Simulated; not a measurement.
# SbIr, a composed functional: a self-consistent calculation at fixed positions

Program: an electronic-structure code (development build), plane waves with its own PAW datasets. The cell is a known structure type with other elements put in, at an estimated volume. It was generated, and needn't be a real material.

## Input

Lengths are in Å, energies in eV and positions fractional. Keys for the starting density, mixing and convergence are left out.

```yaml
crystal:
  lattice:
    - [0.0, 2.794227, 2.794227]
    - [2.794227, 0.0, 2.794227]
    - [2.794227, 2.794227, 0.0]
  atoms:
    - { symbol: Sb, position: [0.0, 0.0, 0.0] }
    - { symbol: Ir, position: [0.5, 0.5, 0.5] }
kpoints:
  mp_grid: { grid: [6, 6, 6], shift: [0.0, 0.0, 0.0] }
magnetization:
  spin_polarized: false
scf:
  occupations: { method: fermi_dirac }
  lower_state_search: "off"
hamiltonian:
  pseudopotentials: { kind: paw }
  xc: { exchange: rpw86, correlation: lyp }
basis:
  ecutwfc: 420
```

## Result

- Free energy: -18528.8197 eV per cell, -9264.4098 eV per atom (its zero depends on the PAW datasets)
- Energy extrapolated to zero smearing: -18528.8004 eV per cell
- Valence electrons: 32
- k-points at the start of the run: 16
- Spin: not polarised

Electrons near each atom are the smooth valence density's integral over a sphere (radii in Å: Sb 1.40, Ir 1.40). The spheres may overlap, only waves up to 11 Å⁻¹ are summed, and the values aren't ionic charges.

| Atom | Electrons |
|---|---|
| Sb 1 | 13.15 |
| Ir 2 | 15.93 |

Long-wave Fourier components of the smooth valence density, as the integral over the cell of the density times exp(-iG·r), in electrons:

| h k l | d, Å | Re | Im |
|---|---|---|---|
| 0 0 1 | 3.227 | -1.33 | 0.00 |
| 0 1 0 | 3.227 | -1.33 | 0.00 |
| 1 0 0 | 3.227 | -1.33 | 0.00 |
| 1 1 1 | 3.227 | -1.33 | 0.00 |
| 0 1 1 | 2.794 | 17.6 | 0.00 |
| 1 0 1 | 2.794 | 17.6 | 0.00 |
| 1 1 0 | 2.794 | 17.6 | 0.00 |
| 0 1 -1 | 1.976 | 11.3 | 0.00 |
| 1 0 -1 | 1.976 | 11.3 | 0.00 |
| 1 1 2 | 1.976 | 11.3 | 0.00 |
| 1 2 1 | 1.976 | 11.3 | 0.00 |
| 1 -1 0 | 1.976 | 11.3 | 0.00 |
| 2 1 1 | 1.976 | 11.3 | 0.00 |
| 0 1 2 | 1.685 | 0.75 | 0.00 |

This state isn't known to be the ground state.
